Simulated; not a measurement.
# CdAg2I4, r2SCAN: a self-consistent calculation at fixed positions

Program: an electronic-structure code (development build), plane waves with its own PAW datasets. The cell is a crystal's, with a point defect. It was generated, and needn't be a real material. It carries a charge of -2 e.

## Input

Lengths are in Å, energies in eV and positions fractional. Keys for the starting density, mixing and convergence are left out.

```yaml
crystal:
  lattice:
    - [-0.005647, 6.369581, 0.146898]
    - [6.456354, -0.005647, -0.083349]
    - [3.308696, 3.035081, -6.585254]
  atoms:
    - { symbol: Cd, position: [0.991144, 0.013568, 0.997537] }
    - { symbol: Ag, position: [0.527886, 0.509595, 0.97364] }
    - { symbol: I, position: [0.358658, 0.411649, 0.736407] }
    - { symbol: I, position: [0.595237, 0.099354, 0.265426] }
    - { symbol: I, position: [0.9014, 0.870445, 0.722326] }
    - { symbol: I, position: [0.108043, 0.601613, 0.264384] }
    - { symbol: Ag, position: [0.752797, 0.220412, 0.511734] }
kpoints:
  mp_grid: { grid: [3, 3, 3], shift: [0.5, 0.0, 0.5] }
magnetization:
  spin_polarized: false
scf:
  occupations: { method: cold, width: 0.1675 }
  lower_state_search: "off"
hamiltonian:
  pseudopotentials: { kind: paw }
  xc: r2scan
total_charge: -2
basis:
  ecutwfc: 500
```

## Result

- Free energy: -53575.5209 eV per cell, -7653.6458 eV per atom (its zero depends on the PAW datasets)
- Energy extrapolated to zero smearing: -53575.5257 eV per cell
- Valence electrons: 128
- k-points at the start of the run: 14
- Spin: not polarised

Electrons near each atom are the smooth valence density's integral over a sphere (radii in Å: Cd 1.40, Ag 1.40, I 1.40). The spheres may overlap, only waves up to 11 Å⁻¹ are summed, and the values aren't ionic charges.

| Atom | Electrons |
|---|---|
| Cd 1 | 18.92 |
| Ag 2 | 18.05 |
| I 3 | 15.21 |
| I 4 | 15.20 |
| I 5 | 15.25 |
| I 6 | 15.21 |
| Ag 7 | 18.10 |

Long-wave Fourier components of the smooth valence density, as the integral over the cell of the density times exp(-iG·r), in electrons:

| h k l | d, Å | Re | Im |
|---|---|---|---|
| 0 0 1 | 6.610 | 11.3 | 4.24 |
| 0 1 1 | 5.859 | -4.25 | 9.95 |
| 1 0 0 | 5.839 | 3.45 | 16.9 |
| 0 1 0 | 5.743 | 1.75 | -13.9 |
| 1 0 1 | 5.636 | 0.24 | -12.5 |
| 1 -1 0 | 4.534 | 15.7 | 5.68 |
| 1 1 1 | 4.530 | 16.1 | 2.73 |
| 1 -1 -1 | 3.830 | 44.6 | -51.2 |
| 1 1 0 | 3.762 | 39.8 | 45.3 |
| 1 1 2 | 3.712 | 49.7 | -45.4 |
| 1 0 -1 | 3.702 | 0.05 | -11.8 |
| 0 1 2 | 3.683 | 6.15 | -21.9 |
| 1 -1 1 | 3.655 | 40.8 | 45.1 |
| 0 1 -1 | 3.597 | -0.96 | 16.4 |

This state isn't known to be the ground state.
